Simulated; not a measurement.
# Ru4Tm3In4, PBE: a self-consistent calculation at fixed positions

Program: an electronic-structure code (development build), plane waves with its own PAW datasets. The cell is a known structure type with other elements put in, at an estimated volume. It was generated, and needn't be a real material.

## Input

Lengths are in Å, energies in eV and positions fractional. Keys for the starting density, mixing and convergence are left out.

```yaml
crystal:
  lattice:
    - [0.0, 0.0, 4.337411]
    - [0.0, -6.919538, 0.0]
    - [7.203523, 3.459769, -2.168706]
  atoms:
    - { symbol: Ru, position: [0.33, 0.1389, 0.66] }
    - { symbol: Ru, position: [0.67, 0.8611, 0.34] }
    - { symbol: Ru, position: [0.33, 0.5211, 0.66] }
    - { symbol: Ru, position: [0.67, 0.4789, 0.34] }
    - { symbol: Tm, position: [0.1294, 0.1294, 0.2588] }
    - { symbol: Tm, position: [0.8706, 0.8706, 0.7412] }
    - { symbol: In, position: [0.5, 0.8088, 0.0] }
    - { symbol: In, position: [0.5, 0.1912, 0.0] }
    - { symbol: In, position: [0.2156, 0.7156, 0.4312] }
    - { symbol: In, position: [0.7844, 0.2844, 0.5688] }
    - { symbol: Tm, position: [0.0, 0.5, 0.0] }
kpoints:
  mp_grid: { grid: [4, 3, 3], shift: [0.0, 0.0, 0.5] }
magnetization:
  spin_polarized: false
scf:
  occupations: { method: cold, width: 0.0473 }
  lower_state_search: "off"
hamiltonian:
  pseudopotentials: { kind: paw }
  xc: pbe
basis:
  ecutwfc: 420
```

## Result

- Free energy: -84639.2212 eV per cell, -7694.4747 eV per atom (its zero depends on the PAW datasets)
- Energy extrapolated to zero smearing: -84639.2498 eV per cell
- Valence electrons: 185
- k-points at the start of the run: 14
- Spin: not polarised

Electrons near each atom are the smooth valence density's integral over a sphere (radii in Å: Ru 1.40, Tm 1.40, In 1.40). The spheres may overlap, only waves up to 11 Å⁻¹ are summed, and the values aren't ionic charges.

| Atom | Electrons |
|---|---|
| Ru 1 | 15.20 |
| Ru 2 | 15.20 |
| Ru 3 | 15.20 |
| Ru 4 | 15.20 |
| Tm 5 | 20.95 |
| Tm 6 | 20.95 |
| In 7 | 11.87 |
| In 8 | 11.87 |
| In 9 | 11.93 |
| In 10 | 11.93 |
| Tm 11 | 20.87 |

Long-wave Fourier components of the smooth valence density, as its integral over the cell times exp(-iG·r), in electrons:

| h k l | d, Å | Re | Im |
|---|---|---|---|
| 0 0 1 | 7.204 | -10.3 | 0.00 |
| 0 1 0 | 6.237 | 1.16 | 0.00 |
| 0 1 -1 | 6.237 | 1.16 | 0.00 |
| 1 0 -1 | 4.153 | 5.16 | 0.00 |
| 1 0 0 | 4.153 | 5.16 | 0.00 |
| 0 1 1 | 3.945 | -10.6 | 0.00 |
| 0 1 -2 | 3.945 | -10.6 | 0.00 |
| 1 1 -1 | 3.675 | 9.82 | 0.00 |
| 1 -1 0 | 3.675 | 9.82 | 0.00 |
| 0 0 2 | 3.602 | -7.60 | 0.00 |
| 0 2 -1 | 3.460 | 23.2 | 0.00 |
| 1 1 0 | 3.274 | -17.5 | 0.00 |
| 1 1 -2 | 3.274 | -17.5 | 0.00 |
| 1 -1 -1 | 3.274 | -17.5 | 0.00 |

This state isn't known to be the ground state.
